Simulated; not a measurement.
# Zr2Sr2Rh2S6, r2SCAN: a self-consistent calculation at fixed positions

Program: an electronic-structure code (development build), plane waves with its own PAW datasets. The cell is a slab in vacuum. It was generated, and needn't be a real material.

## Input

Lengths are in Å, energies in eV and positions fractional. Keys for the starting density, mixing and convergence are left out.

```yaml
crystal:
  lattice:
    - [3.777518, 0.0, 0.0]
    - [-1.517428, -11.987589, 0.0]
    - [0.0, 0.0, 17.181583]
  atoms:
    - { symbol: Zr, position: [0.986483, 0.017871, 0.014866] }
    - { symbol: Zr, position: [0.820838, 0.668468, 0.167439] }
    - { symbol: Sr, position: [0.971731, 0.992327, 0.242812] }
    - { symbol: Sr, position: [0.644696, 0.339828, 0.089167] }
    - { symbol: Rh, position: [0.417503, 0.857926, 0.108437] }
    - { symbol: Rh, position: [0.211478, 0.474782, 0.222908] }
    - { symbol: S, position: [0.510364, 0.051915, 0.115998] }
    - { symbol: S, position: [0.25766, 0.538758, 0.10564] }
    - { symbol: S, position: [0.105893, 0.284009, 0.219302] }
    - { symbol: S, position: [0.372365, 0.797895, 0.229102] }
    - { symbol: S, position: [0.879647, 0.796283, 0.043702] }
    - { symbol: S, position: [0.730713, 0.539693, 0.288635] }
kpoints:
  mp_grid: { grid: [5, 2, 1], shift: [0.0, 0.0, 0.0] }
magnetization:
  spin_polarized: false
scf:
  occupations: { method: gaussian, width: 0.0202 }
  lower_state_search: "off"
hamiltonian:
  pseudopotentials: { kind: paw }
  xc: r2scan
basis:
  ecutwfc: 500
```

## Result

- Free energy: -33776.6548 eV per cell, -2814.7212 eV per atom (its zero depends on the PAW datasets)
- Energy extrapolated to zero smearing: -33776.6531 eV per cell
- Valence electrons: 114
- k-points at the start of the run: 6
- Spin: not polarised

Electrons near each atom are the smooth valence density's integral over a sphere (radii in Å: Zr 1.40, Sr 1.40, Rh 1.40, S 1.32). The spheres may overlap, only waves up to 11 Å⁻¹ are summed, and the values aren't ionic charges.

| Atom | Electrons |
|---|---|
| Zr 1 | 9.83 |
| Zr 2 | 9.94 |
| Sr 3 | 8.02 |
| Sr 4 | 8.01 |
| Rh 5 | 16.73 |
| Rh 6 | 16.61 |
| S 7 | 5.52 |
| S 8 | 5.63 |
| S 9 | 5.32 |
| S 10 | 5.60 |
| S 11 | 5.52 |
| S 12 | 5.38 |

Long-wave Fourier components of the smooth valence density, as its integral over the cell times exp(-iG·r), in electrons:

| h k l | d, Å | Re | Im |
|---|---|---|---|
| 0 0 1 | 17.182 | 57.0 | -79.4 |
| 0 1 0 | 11.988 | 0.32 | 17.7 |
| 0 1 1 | 9.831 | 24.7 | 21.6 |
| 0 1 -1 | 9.831 | 0.11 | -0.17 |
| 0 0 2 | 8.591 | -20.3 | -55.6 |
| 0 1 2 | 6.983 | 36.4 | -3.09 |
| 0 1 -2 | 6.983 | 10.3 | 1.25 |
| 0 2 0 | 5.994 | 19.2 | 16.5 |
| 0 0 3 | 5.727 | -19.3 | -2.53 |
| 0 2 1 | 5.659 | 15.0 | -2.48 |
| 0 2 -1 | 5.659 | -6.50 | 25.3 |
| 0 1 3 | 5.168 | 19.4 | -22.2 |
| 0 1 -3 | 5.168 | 5.29 | 8.23 |
| 0 2 2 | 4.916 | 4.39 | 2.82 |

This state isn't known to be the ground state.
